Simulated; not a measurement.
# InAu2Pr, PBE: a self-consistent calculation at fixed positions

Program: an electronic-structure code (development build), plane waves with its own PAW datasets. The cell matches entry 1510426 of the Crystallography Open Database, at 0.977 times its volume per atom.

## Input

Lengths are in Å, energies in eV and positions fractional. Keys for the starting density, mixing and convergence are left out.

```yaml
crystal:
  lattice:
    - [0.0, 3.500567, 3.500567]
    - [3.500567, 0.0, 3.500567]
    - [3.500567, 3.500567, 0.0]
  atoms:
    - { symbol: In, position: [0.0, 0.0, 0.0] }
    - { symbol: Au, position: [0.25, 0.25, 0.25] }
    - { symbol: Au, position: [0.75, 0.75, 0.75] }
    - { symbol: Pr, position: [0.5, 0.5, 0.5] }
kpoints:
  mp_grid: { grid: [5, 5, 5], shift: [0.0, 0.0, 0.0] }
magnetization:
  spin_polarized: false
scf:
  occupations: { method: fermi_dirac }
  lower_state_search: "off"
hamiltonian:
  pseudopotentials: { kind: paw }
  xc: pbe
basis:
  ecutwfc: 420
```

## Result

- Free energy: -38833.1860 eV per cell, -9708.2965 eV per atom (its zero depends on the PAW datasets)
- Energy extrapolated to zero smearing: -38832.9748 eV per cell
- Valence electrons: 64
- k-points at the start of the run: 10
- Spin: not polarised

Electrons near each atom are the smooth valence density's integral over a sphere (radii in Å: In 1.40, Au 1.40, Pr 1.40). The spheres may overlap, only waves up to 11 Å⁻¹ are summed, and the values aren't ionic charges.

| Atom | Electrons |
|---|---|
| In 1 | 11.46 |
| Au 2 | 17.90 |
| Au 3 | 17.90 |
| Pr 4 | 10.48 |

Long-wave Fourier components of the smooth valence density, as the integral over the cell of the density times exp(-iG·r), in electrons:

| h k l | d, Å | Re | Im |
|---|---|---|---|
| 0 0 1 | 4.042 | 1.50 | 0.00 |
| 0 1 0 | 4.042 | 1.50 | 0.00 |
| 1 0 0 | 4.042 | 1.50 | 0.00 |
| 1 1 1 | 4.042 | 1.50 | 0.00 |
| 0 1 1 | 3.501 | -11.1 | 0.00 |
| 1 0 1 | 3.501 | -11.1 | 0.00 |
| 1 1 0 | 3.501 | -11.1 | 0.00 |
| 0 1 -1 | 2.475 | 29.4 | 0.00 |
| 1 0 -1 | 2.475 | 29.4 | 0.00 |
| 1 1 2 | 2.475 | 29.4 | 0.00 |
| 1 2 1 | 2.475 | 29.4 | 0.00 |
| 1 -1 0 | 2.475 | 29.4 | 0.00 |
| 2 1 1 | 2.475 | 29.4 | 0.00 |
| 0 1 2 | 2.111 | 2.31 | 0.00 |

This state isn't known to be the ground state. Spin polarisation was switched off, and a magnetic state may lie much lower.
